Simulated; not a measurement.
# AgTe, a composed functional: a self-consistent calculation at fixed positions

Program: an electronic-structure code (development build), plane waves with its own PAW datasets. The cell is a known structure type with other elements put in, then strained and with its atoms displaced. It was generated, and needn't be a real material.

## Input

Lengths are in Å, energies in eV and positions fractional. Keys for the starting density, mixing and convergence are left out.

```yaml
crystal:
  lattice:
    - [0.029837, 3.003488, 3.188726]
    - [2.991581, 0.03833, 3.180233]
    - [2.959787, 2.9632, 0.070124]
  atoms:
    - { symbol: Ag, position: [0.019804, 0.015591, 0.997801] }
    - { symbol: Te, position: [0.161915, 0.351333, 0.180191] }
kpoints:
  mp_grid: { grid: [5, 5, 5], shift: [0.5, 0.0, 0.0] }
magnetization:
  spin_polarized: false
scf:
  occupations: { method: methfessel_paxton, width: 0.0965 }
  lower_state_search: "off"
hamiltonian:
  pseudopotentials: { kind: paw }
  xc: { exchange: { rpw86: 0.15, b88: 0.85 }, correlation: lda }
basis:
  ecutwfc: 420
```

## Result

- Free energy: -14730.2788 eV per cell, -7365.1394 eV per atom (its zero depends on the PAW datasets)
- Energy extrapolated to zero smearing: -14730.2788 eV per cell
- Valence electrons: 35
- k-points at the start of the run: 63
- Spin: not polarised

Electrons near each atom are the smooth valence density's integral over a sphere (radii in Å: Ag 1.40, Te 1.40). The spheres may overlap, only waves up to 11 Å⁻¹ are summed, and the values aren't ionic charges.

| Atom | Electrons |
|---|---|
| Ag 1 | 18.41 |
| Te 2 | 14.37 |

Long-wave Fourier components of the smooth valence density, as the integral over the cell of the density times exp(-iG·r), in electrons:

| h k l | d, Å | Re | Im |
|---|---|---|---|
| 1 1 1 | 3.540 | 10.0 | 7.11 |
| 1 0 0 | 3.495 | 19.4 | -10.8 |
| 0 1 0 | 3.482 | 7.55 | -9.85 |
| 0 0 1 | 3.435 | 18.2 | -9.29 |
| 1 1 0 | 3.148 | 2.98 | -2.07 |
| 1 0 1 | 2.963 | 7.33 | -9.20 |
| 0 1 1 | 2.960 | 3.35 | 0.78 |
| 2 1 1 | 2.186 | 13.0 | 2.22 |
| 1 2 1 | 2.179 | 15.3 | -4.65 |
| 1 0 -1 | 2.135 | 15.5 | -0.51 |
| 0 1 -1 | 2.131 | 12.1 | -6.72 |
| 1 -1 0 | 2.095 | 11.3 | 5.68 |
| 1 1 2 | 2.093 | 13.2 | 2.81 |
| 2 2 1 | 1.901 | 8.54 | -8.60 |

This state isn't known to be the ground state.
